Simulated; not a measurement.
# LuS2Nd, a composed functional: a self-consistent calculation at fixed positions

Program: an electronic-structure code (development build), plane waves with its own PAW datasets. The cell is a known structure type with other elements put in, at an estimated volume. It was generated, and needn't be a real material.

## Input

Lengths are in Å, energies in eV and positions fractional. Keys for the starting density, mixing and convergence are left out.

```yaml
crystal:
  lattice:
    - [1.98566886, 3.43927905, 0.0]
    - [-1.98566886, 3.43927905, 0.0]
    - [0.0, -2.29284907, 6.7106045]
  atoms:
    - { symbol: Lu, position: [0.0, 0.0, 0.0] }
    - { symbol: S, position: [0.25716, 0.25716, 0.77148] }
    - { symbol: S, position: [0.74284, 0.74284, 0.22852] }
    - { symbol: Nd, position: [0.5, 0.5, 0.5] }
kpoints:
  mp_grid: { grid: [5, 5, 3], shift: [0.0, 0.0, 0.0] }
magnetization:
  spin_polarized: false
scf:
  occupations: { method: methfessel_paxton, width: 0.1083 }
  lower_state_search: "off"
hamiltonian:
  pseudopotentials: { kind: paw }
  xc: { exchange: { pbe: 0.66, rpw86: 0.34 }, correlation: vwn5 }
basis:
  ecutwfc: 420
```

## Result

- Free energy: -24114.4290 eV per cell, -6028.6073 eV per atom (its zero depends on the PAW datasets)
- Energy extrapolated to zero smearing: -24114.4276 eV per cell
- Valence electrons: 51
- k-points at the start of the run: 24
- Spin: not polarised

Electrons near each atom are the smooth valence density's integral over a sphere (radii in Å: Lu 1.40, S 1.32, Nd 1.40). The spheres may overlap, only waves up to 11 Å⁻¹ are summed, and the values aren't ionic charges.

| Atom | Electrons |
|---|---|
| Lu 1 | 22.87 |
| S 2 | 5.53 |
| S 3 | 5.53 |
| Nd 4 | 11.61 |

Long-wave Fourier components of the smooth valence density, as its integral over the cell times exp(-iG·r), in electrons:

| h k l | d, Å | Re | Im |
|---|---|---|---|
| 0 0 1 | 6.711 | 12.4 | 0.00 |
| 0 1 0 | 3.390 | 10.5 | 0.00 |
| 1 0 0 | 3.390 | 10.5 | 0.00 |
| 1 1 -1 | 3.390 | 10.5 | 0.00 |
| 0 0 2 | 3.355 | 19.6 | 0.00 |
| 0 1 -1 | 3.255 | 19.1 | 0.00 |
| 1 0 -1 | 3.255 | 19.1 | 0.00 |
| 1 1 0 | 3.255 | 19.1 | 0.00 |
| 0 1 1 | 2.840 | 27.7 | 0.00 |
| 1 0 1 | 2.840 | 27.7 | 0.00 |
| 1 1 -2 | 2.840 | 27.6 | 0.00 |
| 0 1 -2 | 2.615 | 9.33 | 0.00 |
| 1 0 -2 | 2.615 | 9.33 | 0.00 |
| 1 1 1 | 2.615 | 9.33 | 0.00 |

A later search on this cell and these settings reached a state 3.3 meV per atom lower, so the state above isn't the ground state.
